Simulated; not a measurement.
# Bi4Br4S4, LDA with spin-orbit coupling: a self-consistent calculation at fixed positions

Program: an electronic-structure code (development build), plane waves with its own PAW datasets. The cell is a known structure type with other elements put in, at an estimated volume. It was generated, and needn't be a real material.

## Input

Lengths are in Å, energies in eV and positions fractional. Keys for the starting density, mixing and convergence are left out.

```yaml
crystal:
  lattice:
    - [7.897205, 0.0, 0.0]
    - [0.0, 10.122781, 0.0]
    - [0.0, 0.0, 4.102444]
  atoms:
    - { symbol: Bi, position: [0.14, 0.138, 0.25] }
    - { symbol: Bi, position: [0.86, 0.862, 0.75] }
    - { symbol: Bi, position: [0.64, 0.362, 0.25] }
    - { symbol: Bi, position: [0.36, 0.638, 0.75] }
    - { symbol: Br, position: [0.5, 0.79, 0.25] }
    - { symbol: Br, position: [0.5, 0.21, 0.75] }
    - { symbol: Br, position: [0.0, 0.71, 0.25] }
    - { symbol: Br, position: [0.0, 0.29, 0.75] }
    - { symbol: S, position: [0.77, 0.04, 0.25] }
    - { symbol: S, position: [0.23, 0.96, 0.75] }
    - { symbol: S, position: [0.27, 0.46, 0.25] }
    - { symbol: S, position: [0.73, 0.54, 0.75] }
kpoints:
  mp_grid: { grid: [3, 2, 5], shift: [0.0, 0.0, 0.5] }
magnetization:
  noncollinear: true
  spin_orbit: true
scf:
  occupations: { method: cold, width: 0.019 }
hamiltonian:
  pseudopotentials: { kind: paw_fr }
  xc: lda
basis:
  ecutwfc: 420
```

## Result

- Free energy: -62760.4946 eV per cell, -5230.0412 eV per atom (its zero depends on the PAW datasets)
- Energy extrapolated to zero smearing: -62760.4946 eV per cell
- Valence electrons: 112
- k-points at the start of the run: 12
- Spin: spinor wavefunctions, with every site's spin moment under 0.01 μB

Electrons near each atom are the smooth valence density's integral over a sphere (radii in Å: Bi 1.40, Br 1.40, S 1.32). The spheres may overlap, only waves up to 11 Å⁻¹ are summed, and the values aren't ionic charges.

| Atom | Electrons |
|---|---|
| Bi 1 | 12.66 |
| Bi 2 | 12.66 |
| Bi 3 | 12.66 |
| Bi 4 | 12.66 |
| Br 5 | 6.07 |
| Br 6 | 6.07 |
| Br 7 | 6.07 |
| Br 8 | 6.07 |
| S 9 | 5.07 |
| S 10 | 5.07 |
| S 11 | 5.07 |
| S 12 | 5.07 |

Long-wave Fourier components of the smooth valence density, as its integral over the cell times exp(-iG·r), in electrons:

| h k l | d, Å | Re | Im |
|---|---|---|---|
| 1 1 0 | 6.226 | 17.4 | 0.00 |
| 1 -1 0 | 6.226 | 17.4 | 0.00 |
| 0 2 0 | 5.061 | -9.53 | 0.00 |
| 1 2 0 | 4.261 | -24.0 | 0.00 |
| 1 -2 0 | 4.261 | 24.0 | 0.00 |
| 2 0 0 | 3.949 | -5.19 | 0.00 |
| 0 1 1 | 3.802 | -17.3 | 0.00 |
| 0 1 -1 | 3.802 | 17.3 | 0.00 |
| 2 1 0 | 3.679 | -27.4 | 0.00 |
| 2 -1 0 | 3.679 | 27.4 | 0.00 |
| 1 1 1 | 3.426 | -5.54 | 0.00 |
| 1 1 -1 | 3.426 | 5.54 | 0.00 |
| 1 -1 1 | 3.426 | -5.54 | 0.00 |
| 1 -1 -1 | 3.426 | 5.54 | 0.00 |

This state isn't known to be the ground state.
